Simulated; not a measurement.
# FeSnCu2S4, r2SCAN: a self-consistent calculation at fixed positions

Program: an electronic-structure code (development build), plane waves with its own PAW datasets. The cell is strained, with displaced atoms. It was generated, and needn't be a real material.

## Input

Lengths are in Å, energies in eV and positions fractional. Keys for the starting density, mixing and convergence are left out.

```yaml
crystal:
  lattice:
    - [-0.017624, 5.490592, -0.025289]
    - [5.537848, -0.017624, -0.014489]
    - [2.774342, 2.761322, -5.297574]
  atoms:
    - { symbol: Fe, position: [0.008817, 0.030737, 0.996155] }
    - { symbol: Sn, position: [0.552731, 0.518067, 0.958344] }
    - { symbol: Cu, position: [0.228698, 0.764098, 0.469709] }
    - { symbol: Cu, position: [0.755635, 0.228513, 0.539595] }
    - { symbol: S, position: [0.381661, 0.370402, 0.715014] }
    - { symbol: S, position: [0.678368, 0.118658, 0.227439] }
    - { symbol: S, position: [0.876243, 0.870278, 0.736765] }
    - { symbol: S, position: [0.088543, 0.622362, 0.287953] }
kpoints:
  mp_grid: { grid: [4, 4, 4], shift: [0.0, 0.0, 0.5] }
magnetization:
  spin_polarized: true
scf:
  occupations: { method: fermi_dirac }
hamiltonian:
  pseudopotentials: { kind: paw }
  xc: r2scan
basis:
  ecutwfc: 500
```

## Result

- Free energy: -27411.9847 eV per cell, -3426.4981 eV per atom (its zero depends on the PAW datasets)
- Energy extrapolated to zero smearing: -27411.9718 eV per cell
- Valence electrons: 92
- k-points at the start of the run: 32
- Spin: collinear
- Total spin moment of the cell: about 4.0 μB

Electrons near each atom are the smooth valence density's integral over a sphere (radii in Å: Fe 1.40, Sn 1.40, Cu 1.40, S 1.32). The spheres may overlap, only waves up to 11 Å⁻¹ are summed, and the values aren't ionic charges. The spin moments are the program's own, from other spheres that don't overlap.

| Atom | Electrons | Spin moment, μB |
|---|---|---|
| Fe 1 | 15.67 | 3.04 |
| Sn 2 | 12.43 | -0.01 |
| Cu 3 | 18.83 | 0.07 |
| Cu 4 | 18.87 | 0.07 |
| S 5 | 5.49 | 0.06 |
| S 6 | 5.57 | 0.06 |
| S 7 | 5.78 | 0.03 |
| S 8 | 5.53 | 0.05 |

Long-wave Fourier components of the smooth valence density, as the integral over the cell of the density times exp(-iG·r), in electrons:

| h k l | d, Å | Re | Im |
|---|---|---|---|
| 0 0 1 | 5.277 | -10.5 | 4.20 |
| 0 1 1 | 4.915 | 8.05 | -4.75 |
| 0 1 0 | 4.893 | 6.50 | -1.26 |
| 1 0 1 | 4.889 | -6.51 | -0.18 |
| 1 0 0 | 4.852 | 8.02 | 4.64 |
| 1 -1 0 | 3.912 | -9.02 | -0.94 |
| 1 1 1 | 3.886 | -9.44 | -7.70 |
| 1 -1 1 | 3.147 | 47.3 | 13.5 |
| 1 1 2 | 3.145 | 48.1 | -12.3 |
| 1 -1 -1 | 3.138 | 47.3 | -11.4 |
| 1 1 0 | 3.114 | 48.3 | 6.82 |
| 0 1 2 | 2.977 | -7.73 | -5.59 |
| 1 0 2 | 2.975 | 17.9 | -1.16 |
| 0 1 -1 | 2.962 | -4.86 | -0.41 |

This state isn't known to be the ground state.
